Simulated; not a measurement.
# Pd2Cd4, r2SCAN: a self-consistent calculation at fixed positions

Program: an electronic-structure code (development build), plane waves with its own PAW datasets. The cell is a known structure type with other elements put in, at an estimated volume. It was generated, and needn't be a real material.

## Input

Lengths are in Å, energies in eV and positions fractional. Keys for the starting density, mixing and convergence are left out.

```yaml
crystal:
  lattice:
    - [5.77207645, 0.0, 0.0]
    - [0.0, 5.84236244, 0.0]
    - [0.0, 0.0, 4.03693876]
  atoms:
    - { symbol: Pd, position: [0.0, 0.0, 0.0] }
    - { symbol: Pd, position: [0.5, 0.5, 0.5] }
    - { symbol: Cd, position: [0.267, 0.35, 0.0] }
    - { symbol: Cd, position: [0.733, 0.65, 0.0] }
    - { symbol: Cd, position: [0.767, 0.15, 0.5] }
    - { symbol: Cd, position: [0.233, 0.85, 0.5] }
kpoints:
  mp_grid: { grid: [3, 3, 5], shift: [0.0, 0.0, 0.0] }
magnetization:
  spin_polarized: false
scf:
  occupations: { method: fermi_dirac }
  lower_state_search: "off"
hamiltonian:
  pseudopotentials: { kind: paw }
  xc: r2scan
basis:
  ecutwfc: 500
```

## Result

- Free energy: -47043.8830 eV per cell, -7840.6472 eV per atom (its zero depends on the PAW datasets)
- Energy extrapolated to zero smearing: -47043.8440 eV per cell
- Valence electrons: 116
- k-points at the start of the run: 12
- Spin: not polarised

Electrons near each atom are the smooth valence density's integral over a sphere (radii in Å: Pd 1.40, Cd 1.40). The spheres may overlap, only waves up to 11 Å⁻¹ are summed, and the values aren't ionic charges.

| Atom | Electrons |
|---|---|
| Pd 1 | 17.57 |
| Pd 2 | 17.57 |
| Cd 3 | 18.82 |
| Cd 4 | 18.82 |
| Cd 5 | 18.82 |
| Cd 6 | 18.82 |

Long-wave Fourier components of the smooth valence density, as its integral over the cell times exp(-iG·r), in electrons:

| h k l | d, Å | Re | Im |
|---|---|---|---|
| 1 1 0 | 4.106 | 32.4 | 0.00 |
| 1 -1 0 | 4.106 | 32.4 | 0.00 |
| 0 1 1 | 3.321 | -8.44 | 0.00 |
| 0 1 -1 | 3.321 | -8.44 | 0.00 |
| 1 0 1 | 3.308 | 19.0 | 0.00 |
| 1 0 -1 | 3.308 | 19.0 | 0.00 |
| 0 2 0 | 2.921 | 6.43 | 0.00 |
| 2 0 0 | 2.886 | -28.6 | 0.00 |
| 1 1 1 | 2.879 | -42.0 | 0.00 |
| 1 1 -1 | 2.879 | -42.0 | 0.00 |
| 1 -1 1 | 2.879 | 42.0 | 0.00 |
| 1 -1 -1 | 2.879 | 42.0 | 0.00 |
| 1 2 0 | 2.606 | 45.8 | 0.00 |
| 1 -2 0 | 2.606 | -45.8 | 0.00 |

This state isn't known to be the ground state.
